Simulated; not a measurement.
# Rh2TbB2, a composed functional: a self-consistent calculation at fixed positions

Program: an electronic-structure code (development build), plane waves with its own PAW datasets. The cell is a known structure type with other elements put in, then strained and with its atoms displaced. It was generated, and needn't be a real material.

## Input

Lengths are in Å, energies in eV and positions fractional. Keys for the starting density, mixing and convergence are left out.

```yaml
crystal:
  lattice:
    - [0.023416, 3.689287, 0.014707]
    - [3.798391, 0.023416, -0.006636]
    - [1.919081, 1.838227, -4.64778]
  atoms:
    - { symbol: Rh, position: [0.718696, 0.244226, 0.507209] }
    - { symbol: Rh, position: [0.24516, 0.703711, 0.502062] }
    - { symbol: Tb, position: [0.039869, 0.01559, 0.995231] }
    - { symbol: B, position: [0.39767, 0.38314, 0.250752] }
    - { symbol: B, position: [0.583167, 0.620791, 0.787271] }
kpoints:
  mp_grid: { grid: [5, 5, 4], shift: [0.0, 0.5, 0.0] }
magnetization:
  spin_polarized: false
scf:
  occupations: { method: fermi_dirac }
hamiltonian:
  pseudopotentials: { kind: paw }
  xc: { exchange: r2scan, correlation: pbe }
basis:
  ecutwfc: 500
```

## Result

- Free energy: -23095.3349 eV per cell, -4619.0670 eV per atom (its zero depends on the PAW datasets)
- Energy extrapolated to zero smearing: -23095.2840 eV per cell
- Valence electrons: 59
- k-points at the start of the run: 51
- Spin: not polarised

Electrons near each atom are the smooth valence density's integral over a sphere (radii in Å: Rh 1.40, Tb 1.40, B 1.15). The spheres may overlap, only waves up to 11 Å⁻¹ are summed, and the values aren't ionic charges.

| Atom | Electrons |
|---|---|
| Rh 1 | 16.79 |
| Rh 2 | 16.77 |
| Tb 3 | 16.92 |
| B 4 | 2.98 |
| B 5 | 2.80 |

Long-wave Fourier components of the smooth valence density, as its integral over the cell times exp(-iG·r), in electrons:

| h k l | d, Å | Re | Im |
|---|---|---|---|
| 0 0 1 | 4.652 | -12.3 | 1.21 |
| 0 1 1 | 3.521 | 13.8 | -0.08 |
| 0 1 0 | 3.512 | 7.33 | -1.74 |
| 1 0 0 | 3.439 | 7.60 | -3.58 |
| 1 0 1 | 3.420 | 11.9 | -2.54 |
| 1 1 1 | 2.663 | -6.45 | -8.20 |
| 1 -1 0 | 2.630 | -6.18 | -0.47 |
| 0 1 2 | 2.406 | 7.68 | -0.89 |
| 0 1 -1 | 2.398 | 12.2 | -0.73 |
| 1 0 -1 | 2.383 | 11.4 | -2.22 |
| 1 0 2 | 2.365 | 9.41 | -2.01 |
| 0 0 2 | 2.326 | 23.9 | 0.00 |
| 1 1 0 | 2.314 | 24.6 | 1.44 |
| 1 1 2 | 2.308 | 24.5 | 0.98 |

This state isn't known to be the ground state.
